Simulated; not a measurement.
# C2GeSiF5H5, a composed functional: a self-consistent calculation at fixed positions

Program: an electronic-structure code (development build), plane waves with its own PAW datasets. The system is an isolated atom, molecule or cluster in a periodic box.

## Input

Lengths are in Å, energies in eV and positions fractional. Keys for the starting density, mixing and convergence are left out.

```yaml
crystal:
  lattice:
    - [10.669955, 0.0, 0.0]
    - [0.0, 11.072053, 0.0]
    - [0.0, 0.0, 12.256837]
  atoms:
    - { symbol: C, position: [0.588650234, 0.611095541, 0.631343998] }
    - { symbol: Ge, position: [0.555695492, 0.442531553, 0.612399857] }
    - { symbol: C, position: [0.498020423, 0.409224743, 0.460280185] }
    - { symbol: Si, position: [0.421277588, 0.552903596, 0.407014706] }
    - { symbol: F, position: [0.486639406, 0.68035435, 0.63513074] }
    - { symbol: F, position: [0.661814061, 0.649090989, 0.547754715] }
    - { symbol: H, position: [0.644611355, 0.625846388, 0.711252293] }
    - { symbol: F, position: [0.427770534, 0.397536216, 0.704451535] }
    - { symbol: H, position: [0.66830849, 0.367073281, 0.63879716] }
    - { symbol: F, position: [0.42414473, 0.31964565, 0.456734481] }
    - { symbol: H, position: [0.573133458, 0.390245767, 0.41802152] }
    - { symbol: F, position: [0.353219204, 0.519073857, 0.288747707] }
    - { symbol: H, position: [0.518988088, 0.645001881, 0.394503793] }
    - { symbol: H, position: [0.33169151, 0.591713184, 0.482412645] }
kpoints:
  mp_grid: { grid: [1, 1, 1], shift: [0.0, 0.0, 0.0] }
magnetization:
  spin_polarized: false
scf:
  occupations: { method: methfessel_paxton, width: 0.0374 }
  lower_state_search: "off"
hamiltonian:
  pseudopotentials: { kind: paw }
  xc: { exchange: { pbe: 0.26, b88: 0.74 }, correlation: lyp }
total_charge: -1
basis:
  ecutwfc: 420
```

## Result

- Free energy: -9574.0613 eV per cell, -683.8615 eV per atom (its zero depends on the PAW datasets)
- Energy extrapolated to zero smearing: -9574.0586 eV per cell
- Valence electrons: 67
- k-points at the start of the run: 1
- Spin: not polarised

Electrons near each atom are the smooth valence density's integral over a sphere (radii in Å: C 1.06, Ge 1.40, Si 1.40, F 0.96, H 0.66). The spheres may overlap, only waves up to 11 Å⁻¹ are summed, and the values aren't ionic charges.

| Atom | Electrons |
|---|---|
| C 1 | 5.17 |
| Ge 2 | 13.86 |
| C 3 | 5.18 |
| Si 4 | 4.88 |
| F 5 | 6.87 |
| F 6 | 6.85 |
| H 7 | 0.82 |
| F 8 | 6.67 |
| H 9 | 0.72 |
| F 10 | 6.96 |
| H 11 | 1.05 |
| F 12 | 6.74 |
| H 13 | 0.75 |
| H 14 | 0.79 |

Long-wave Fourier components of the smooth valence density, as its integral over the cell times exp(-iG·r), in electrons:

| h k l | d, Å | Re | Im |
|---|---|---|---|
| 0 0 1 | 12.257 | -44.6 | 14.4 |
| 0 1 0 | 11.072 | -48.0 | -0.49 |
| 1 0 0 | 10.670 | -53.4 | -0.55 |
| 0 1 1 | 8.216 | 29.4 | -8.81 |
| 0 1 -1 | 8.216 | 32.4 | 9.38 |
| 1 0 1 | 8.048 | 25.3 | -17.7 |
| 1 0 -1 | 8.048 | 46.9 | 10.4 |
| 1 1 0 | 7.683 | 31.6 | 3.79 |
| 1 -1 0 | 7.683 | 44.9 | -1.45 |
| 1 1 1 | 6.510 | -9.01 | 7.37 |
| 1 1 -1 | 6.510 | -30.0 | -5.98 |
| 1 -1 1 | 6.510 | -22.7 | 17.4 |
| 1 -1 -1 | 6.510 | -38.4 | -7.14 |
| 0 0 2 | 6.128 | 5.18 | -18.3 |

This state isn't known to be the ground state.
